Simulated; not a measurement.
# O3NdV, r2SCAN: a self-consistent calculation at fixed positions

Program: an electronic-structure code (development build), plane waves with its own PAW datasets. The cell is a crystal's, with a point defect. It was generated, and needn't be a real material.

## Input

Lengths are in Å, energies in eV and positions fractional. Keys for the starting density, mixing and convergence are left out.

```yaml
crystal:
  lattice:
    - [3.895496, 0.047073, 0.070807]
    - [0.047073, 3.936379, 0.068178]
    - [0.070807, 0.068178, 3.794819]
  atoms:
    - { symbol: O, position: [0.54255, 0.472466, 0.045654] }
    - { symbol: O, position: [0.02414, 0.461627, 0.543084] }
    - { symbol: O, position: [0.544272, 0.996931, 0.478406] }
    - { symbol: Nd, position: [0.047443, 0.974552, 0.015945] }
    - { symbol: V, position: [0.55278, 0.50254, 0.541337] }
kpoints:
  mp_grid: { grid: [5, 5, 5], shift: [0.5, 0.5, 0.0] }
magnetization:
  spin_polarized: false
scf:
  occupations: { method: fermi_dirac }
  lower_state_search: standard
hamiltonian:
  pseudopotentials: { kind: paw }
  xc: r2scan
basis:
  ecutwfc: 500
```

## Result

- Free energy: -11972.4727 eV per cell, -2394.4945 eV per atom (its zero depends on the PAW datasets)
- Energy extrapolated to zero smearing: -11972.2800 eV per cell
- Valence electrons: 45
- k-points at the start of the run: 63
- Spin: not polarised

Electrons near each atom are the smooth valence density's integral over a sphere (radii in Å: O 0.95, Nd 1.40, V 1.40). The spheres may overlap, only waves up to 11 Å⁻¹ are summed, and the values aren't ionic charges.

| Atom | Electrons |
|---|---|
| O 1 | 5.79 |
| O 2 | 5.77 |
| O 3 | 5.75 |
| Nd 4 | 11.44 |
| V 5 | 13.46 |

Long-wave Fourier components of the smooth valence density, as the integral over the cell of the density times exp(-iG·r), in electrons:

| h k l | d, Å | Re | Im |
|---|---|---|---|
| 0 1 0 | 3.934 | -6.06 | -0.47 |
| 1 0 0 | 3.893 | -5.74 | 2.61 |
| 0 0 1 | 3.791 | -5.90 | 0.84 |
| 1 1 0 | 2.799 | 9.15 | -3.21 |
| 0 1 1 | 2.778 | 9.22 | -2.07 |
| 1 0 1 | 2.767 | 8.60 | -3.24 |
| 1 -1 0 | 2.736 | 8.39 | -3.91 |
| 0 1 -1 | 2.684 | 8.56 | 3.97 |
| 1 0 -1 | 2.668 | 8.53 | -3.92 |
| 1 1 1 | 2.309 | 9.45 | 0.31 |
| 1 -1 1 | 2.220 | 6.91 | -3.72 |
| 1 -1 -1 | 2.217 | 7.52 | -3.49 |
| 1 1 -1 | 2.199 | 7.51 | 0.96 |
| 0 2 0 | 1.967 | 16.9 | 3.29 |

This state isn't known to be the ground state. Spin polarisation was switched off, and a magnetic state may lie much lower.
